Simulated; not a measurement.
# SrGe2Au2, RPBE: a self-consistent calculation at fixed positions

Program: an electronic-structure code (development build), plane waves with its own PAW datasets. The cell is strained, with displaced atoms. It was generated, and needn't be a real material.

## Input

Lengths are in Å, energies in eV and positions fractional. Keys for the starting density, mixing and convergence are left out.

```yaml
crystal:
  lattice:
    - [0.004856, 4.220289, 0.015961]
    - [4.395558, 0.004856, 0.004997]
    - [2.194473, 2.094258, -4.994536]
  atoms:
    - { symbol: Sr, position: [0.973698, 0.003055, 0.996433] }
    - { symbol: Ge, position: [0.358399, 0.35841, 0.282003] }
    - { symbol: Ge, position: [0.603159, 0.543575, 0.814827] }
    - { symbol: Au, position: [0.69593, 0.204233, 0.551092] }
    - { symbol: Au, position: [0.261856, 0.774974, 0.499808] }
kpoints:
  mp_grid: { grid: [5, 5, 4], shift: [0.0, 0.0, 0.0] }
magnetization:
  spin_polarized: false
scf:
  occupations: { method: fermi_dirac }
  lower_state_search: "off"
hamiltonian:
  pseudopotentials: { kind: paw }
  xc: rpbe
basis:
  ecutwfc: 420
```

## Result

- Free energy: -38480.0241 eV per cell, -7696.0048 eV per atom (its zero depends on the PAW datasets)
- Energy extrapolated to zero smearing: -38479.9977 eV per cell
- Valence electrons: 76
- k-points at the start of the run: 51
- Spin: not polarised

Electrons near each atom are the smooth valence density's integral over a sphere (radii in Å: Sr 1.40, Ge 1.40, Au 1.40). The spheres may overlap, only waves up to 11 Å⁻¹ are summed, and the values aren't ionic charges.

| Atom | Electrons |
|---|---|
| Sr 1 | 8.18 |
| Ge 2 | 13.51 |
| Ge 3 | 13.30 |
| Au 4 | 18.19 |
| Au 5 | 18.16 |

Long-wave Fourier components of the smooth valence density, as its integral over the cell times exp(-iG·r), in electrons:

| h k l | d, Å | Re | Im |
|---|---|---|---|
| 0 0 1 | 5.005 | -21.1 | 4.39 |
| 0 1 0 | 4.028 | -5.22 | -5.36 |
| 0 1 1 | 4.021 | -9.63 | 0.12 |
| 1 0 0 | 3.899 | -15.5 | -1.67 |
| 1 0 1 | 3.878 | -9.35 | 4.17 |
| 1 1 1 | 3.048 | 0.97 | 2.34 |
| 1 -1 0 | 3.041 | -0.26 | -4.33 |
| 0 1 -1 | 2.661 | 3.04 | 2.82 |
| 0 1 2 | 2.655 | 13.9 | -3.11 |
| 1 0 -1 | 2.627 | 20.9 | 7.20 |
| 1 1 0 | 2.611 | 25.5 | 5.81 |
| 1 0 2 | 2.608 | 14.8 | -4.28 |
| 1 -1 -1 | 2.603 | 21.8 | 4.99 |
| 1 1 2 | 2.595 | 23.5 | -1.70 |

This state isn't known to be the ground state.
